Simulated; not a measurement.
# Sc4Ru4, PBE: a self-consistent calculation at fixed positions

Program: an electronic-structure code (development build), plane waves with its own PAW datasets. The cell is a crystal's, with a point defect. It was generated, and needn't be a real material.

## Input

Lengths are in Å, energies in eV and positions fractional. Keys for the starting density, mixing and convergence are left out.

```yaml
crystal:
  lattice:
    - [6.147567, 0.010175, 0.032814]
    - [0.010175, 6.176851, -0.105762]
    - [0.016407, -0.052881, 3.144246]
  atoms:
    - { symbol: Sc, position: [0.238416, 0.260371, 0.506447] }
    - { symbol: Sc, position: [0.25275, 0.743995, 0.516806] }
    - { symbol: Ru, position: [0.748166, 0.248067, 0.521539] }
    - { symbol: Sc, position: [0.750194, 0.761812, 0.501549] }
    - { symbol: Ru, position: [0.001588, 0.000293, 0.02882] }
    - { symbol: Ru, position: [0.006443, 0.49851, 0.997554] }
    - { symbol: Sc, position: [0.503103, 0.00214, 0.002421] }
    - { symbol: Ru, position: [0.502551, 0.489085, 0.010737] }
kpoints:
  mp_grid: { grid: [3, 3, 6], shift: [0.0, 0.0, 0.5] }
magnetization:
  spin_polarized: false
scf:
  occupations: { method: fermi_dirac }
  lower_state_search: "off"
hamiltonian:
  pseudopotentials: { kind: paw }
  xc: pbe
basis:
  ecutwfc: 420
```

## Result

- Free energy: -32058.2211 eV per cell, -4007.2776 eV per atom (its zero depends on the PAW datasets)
- Energy extrapolated to zero smearing: -32058.0942 eV per cell
- Valence electrons: 108
- k-points at the start of the run: 27
- Spin: not polarised

Electrons near each atom are the smooth valence density's integral over a sphere (radii in Å: Sc 1.40, Ru 1.40). The spheres may overlap, only waves up to 11 Å⁻¹ are summed, and the values aren't ionic charges.

| Atom | Electrons |
|---|---|
| Sc 1 | 10.20 |
| Sc 2 | 10.15 |
| Ru 3 | 15.28 |
| Sc 4 | 10.10 |
| Ru 5 | 15.35 |
| Ru 6 | 15.32 |
| Sc 7 | 10.17 |
| Ru 8 | 15.34 |

Long-wave Fourier components of the smooth valence density, as its integral over the cell times exp(-iG·r), in electrons:

| h k l | d, Å | Re | Im |
|---|---|---|---|
| 0 1 0 | 6.174 | -4.72 | -5.87 |
| 1 0 0 | 6.147 | 5.01 | 4.31 |
| 1 1 0 | 4.364 | 8.47 | 2.28 |
| 1 -1 0 | 4.348 | -0.06 | 1.73 |
| 0 0 1 | 3.143 | 6.84 | -0.05 |
| 0 2 0 | 3.087 | 6.90 | 2.33 |
| 2 0 0 | 3.074 | 6.84 | -2.62 |
| 0 1 -1 | 2.840 | -3.89 | 3.56 |
| 1 0 1 | 2.810 | 2.28 | -4.04 |
| 1 0 -1 | 2.786 | 3.06 | -2.43 |
| 0 1 1 | 2.763 | -2.31 | 0.93 |
| 1 2 0 | 2.763 | 2.61 | -3.94 |
| 2 1 0 | 2.756 | -4.30 | 2.70 |
| 1 -2 0 | 2.755 | 3.10 | -2.40 |

This state isn't known to be the ground state.
